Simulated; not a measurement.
# P2Co2Nb8, PBE: a self-consistent calculation at fixed positions

Program: an electronic-structure code (development build), plane waves with its own PAW datasets. The cell is a slab in vacuum. It was generated, and needn't be a real material.

## Input

Lengths are in Å, energies in eV and positions fractional. Keys for the starting density, mixing and convergence are left out.

```yaml
crystal:
  lattice:
    - [6.109871, 0.0, 0.0]
    - [-0.582122, -7.856762, 0.0]
    - [0.0, 0.0, 16.07392]
  atoms:
    - { symbol: P, position: [0.514329, 0.60352, 0.058646] }
    - { symbol: P, position: [0.489944, 0.788698, 0.169648] }
    - { symbol: Co, position: [0.005045, 0.294096, 0.169156] }
    - { symbol: Co, position: [0.010162, 0.095423, 0.057329] }
    - { symbol: Nb, position: [0.838564, 0.0004, 0.190654] }
    - { symbol: Nb, position: [0.662464, 0.299211, 0.078099] }
    - { symbol: Nb, position: [0.155021, 0.404539, 0.03773] }
    - { symbol: Nb, position: [0.339925, 0.102602, 0.151353] }
    - { symbol: Nb, position: [0.837189, 0.610913, 0.149653] }
    - { symbol: Nb, position: [0.657435, 0.892563, 0.04162] }
    - { symbol: Nb, position: [0.154371, 0.796052, 0.075438] }
    - { symbol: Nb, position: [0.340221, 0.485517, 0.18955] }
kpoints:
  mp_grid: { grid: [3, 3, 1], shift: [0.0, 0.0, 0.0] }
magnetization:
  spin_polarized: false
scf:
  occupations: { method: fermi_dirac }
  lower_state_search: "off"
hamiltonian:
  pseudopotentials: { kind: paw }
  xc: pbe
basis:
  ecutwfc: 420
```

## Result

- Free energy: -48172.9452 eV per cell, -4014.4121 eV per atom (its zero depends on the PAW datasets)
- Energy extrapolated to zero smearing: -48172.6948 eV per cell
- Valence electrons: 148
- k-points at the start of the run: 5
- Spin: not polarised

Electrons near each atom are the smooth valence density's integral over a sphere (radii in Å: P 1.39, Co 1.39, Nb 1.40). The spheres may overlap, only waves up to 11 Å⁻¹ are summed, and the values aren't ionic charges.

| Atom | Electrons |
|---|---|
| P 1 | 5.14 |
| P 2 | 5.08 |
| Co 3 | 17.07 |
| Co 4 | 16.99 |
| Nb 5 | 11.33 |
| Nb 6 | 11.32 |
| Nb 7 | 11.32 |
| Nb 8 | 11.35 |
| Nb 9 | 11.42 |
| Nb 10 | 11.47 |
| Nb 11 | 11.38 |
| Nb 12 | 11.39 |

Long-wave Fourier components of the smooth valence density, as its integral over the cell times exp(-iG·r), in electrons:

| h k l | d, Å | Re | Im |
|---|---|---|---|
| 0 0 1 | 16.074 | 102 | -88.7 |
| 0 0 2 | 8.037 | 14.0 | -100 |
| 0 1 0 | 7.857 | 6.27 | -17.8 |
| 0 1 1 | 7.059 | -5.62 | -11.7 |
| 0 1 -1 | 7.059 | 19.8 | -10.1 |
| 1 0 0 | 6.093 | 23.9 | -0.84 |
| 1 0 1 | 5.697 | 16.9 | -14.8 |
| 1 0 -1 | 5.697 | 17.5 | 13.5 |
| 0 1 2 | 5.618 | -5.39 | -1.15 |
| 0 1 -2 | 5.618 | 21.7 | 6.17 |
| 0 0 3 | 5.358 | -31.3 | -48.6 |
| 1 -1 0 | 4.997 | 13.0 | 28.4 |
| 1 0 2 | 4.856 | 3.32 | -17.6 |
| 1 0 -2 | 4.856 | 3.59 | 17.1 |

This state isn't known to be the ground state.
